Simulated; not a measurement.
# CaCoO2, a composed functional: a self-consistent calculation at fixed positions

Program: an electronic-structure code (development build), plane waves with its own PAW datasets. The cell is a known structure type with other elements put in, then strained and with its atoms displaced. It was generated, and needn't be a real material.

## Input

Lengths are in Å, energies in eV and positions fractional. Keys for the starting density, mixing and convergence are left out.

```yaml
crystal:
  lattice:
    - [3.814654, 0.05754, 0.031316]
    - [0.05754, 3.819211, 0.030391]
    - [0.026998, 0.0262, 3.21957]
  atoms:
    - { symbol: Ca, position: [0.47526, 0.521417, 0.484687] }
    - { symbol: Co, position: [0.017423, 0.017697, 0.038637] }
    - { symbol: O, position: [0.524848, 0.015728, 0.973702] }
    - { symbol: O, position: [0.964415, 0.523478, 0.032616] }
kpoints:
  mp_grid: { grid: [5, 5, 6], shift: [0.5, 0.5, 0.0] }
magnetization:
  spin_polarized: false
scf:
  occupations: { method: fermi_dirac }
  lower_state_search: "off"
hamiltonian:
  pseudopotentials: { kind: paw }
  xc: { exchange: { rpbe: 0.72, slater: 0.28 }, correlation: lda }
basis:
  ecutwfc: 420
```

## Result

- Free energy: -8099.8242 eV per cell, -2024.9560 eV per atom (its zero depends on the PAW datasets)
- Energy extrapolated to zero smearing: -8099.7492 eV per cell
- Valence electrons: 39
- k-points at the start of the run: 76
- Spin: not polarised

Electrons near each atom are the smooth valence density's integral over a sphere (radii in Å: Ca 1.40, Co 1.39, O 0.95). The spheres may overlap, only waves up to 11 Å⁻¹ are summed, and the values aren't ionic charges.

| Atom | Electrons |
|---|---|
| Ca 1 | 8.60 |
| Co 2 | 17.26 |
| O 3 | 5.71 |
| O 4 | 5.72 |

Long-wave Fourier components of the smooth valence density, as its integral over the cell times exp(-iG·r), in electrons:

| h k l | d, Å | Re | Im |
|---|---|---|---|
| 0 1 0 | 3.818 | 7.14 | -0.39 |
| 1 0 0 | 3.813 | 7.06 | -0.64 |
| 0 0 1 | 3.219 | 15.8 | -3.87 |
| 1 1 0 | 2.739 | 8.59 | -1.79 |
| 1 -1 0 | 2.658 | 8.66 | 0.18 |
| 0 1 1 | 2.480 | 15.4 | -2.46 |
| 1 0 1 | 2.480 | 15.1 | -2.67 |
| 0 1 -1 | 2.442 | 15.4 | -0.83 |
| 1 0 -1 | 2.440 | 15.5 | 4.57 |
| 1 1 1 | 2.110 | -1.38 | -4.25 |
| 1 1 -1 | 2.063 | 0.17 | 0.90 |
| 1 -1 1 | 2.050 | -0.16 | -4.62 |
| 1 -1 -1 | 2.049 | 0.16 | 0.62 |
| 0 2 0 | 1.909 | 17.8 | -4.32 |

This state isn't known to be the ground state.
